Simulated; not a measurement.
# Fe2Cl2O2, r2SCAN50: a self-consistent calculation at fixed positions

Program: an electronic-structure code (development build), plane waves with its own PAW datasets. The cell matches entry 1010645 of the Crystallography Open Database, at 1.028 times its volume per atom.

## Input

Lengths are in Å, energies in eV and positions fractional. Keys for the starting density, mixing and convergence are left out.

```yaml
crystal:
  lattice:
    - [3.78524204, 0.0, 0.0]
    - [0.0, 7.72189377, 0.0]
    - [0.0, 0.0, 3.331013]
  atoms:
    - { symbol: Fe, position: [0.0, 0.097, 0.5], spin: 4.0 }
    - { symbol: Fe, position: [0.5, 0.903, 0.0], spin: 4.0 }
    - { symbol: Cl, position: [0.0, 0.305, 0.0] }
    - { symbol: Cl, position: [0.5, 0.695, 0.5] }
    - { symbol: O, position: [0.0, 0.917, 0.0] }
    - { symbol: O, position: [0.5, 0.083, 0.5] }
kpoints:
  mp_grid: { grid: [5, 3, 5], shift: [0, 0, 0] }
magnetization:
  spin_polarized: true
scf:
  occupations: { method: fermi_dirac }
hamiltonian:
  pseudopotentials: { kind: paw }
  xc: r2scan50
basis:
  ecutwfc: 500
```

## Result

- Free energy: -12271.7035 eV per cell, -2045.2839 eV per atom (its zero depends on the PAW datasets)
- Energy extrapolated to zero smearing: -12271.7035 eV per cell
- Valence electrons: 58
- k-points at the start of the run: 18
- Spin: collinear
- Total spin moment of the cell: about 10.0 μB

Electrons near each atom are the smooth valence density's integral over a sphere (radii in Å: Fe 1.40, Cl 1.28, O 0.95). The spheres may overlap, only waves up to 11 Å⁻¹ are summed, and the values aren't ionic charges. The spin moments are the program's own, from other spheres that don't overlap.

| Atom | Electrons | Spin moment, μB |
|---|---|---|
| Fe 1 | 15.70 | 4.11 |
| Fe 2 | 15.70 | 4.11 |
| Cl 3 | 6.34 | 0.17 |
| Cl 4 | 6.34 | 0.17 |
| O 5 | 5.86 | 0.35 |
| O 6 | 5.86 | 0.35 |

Long-wave Fourier components of the smooth valence density, as its integral over the cell times exp(-iG·r), in electrons:

| h k l | d, Å | Re | Im |
|---|---|---|---|
| 0 1 0 | 7.722 | 30.0 | 0.00 |
| 0 2 0 | 3.861 | 6.45 | 0.00 |
| 1 1 0 | 3.399 | 0.00 | -16.3 |
| 1 -1 0 | 3.399 | 0.00 | 16.3 |
| 0 1 1 | 3.059 | 0.00 | 10.5 |
| 0 1 -1 | 3.059 | 0.00 | 10.5 |
| 1 2 0 | 2.703 | 0.00 | -8.65 |
| 1 -2 0 | 2.703 | 0.00 | 8.65 |
| 0 3 0 | 2.574 | -0.51 | 0.00 |
| 0 2 1 | 2.522 | 0.00 | 28.9 |
| 0 2 -1 | 2.522 | 0.00 | 28.9 |
| 1 0 1 | 2.501 | -6.69 | 0.00 |
| 1 0 -1 | 2.501 | -6.69 | 0.00 |
| 1 1 1 | 2.379 | -10.6 | 0.00 |

This state isn't known to be the ground state. A hybrid can settle in a wrong state on a partly filled d or f shell, so these values are doubtful.
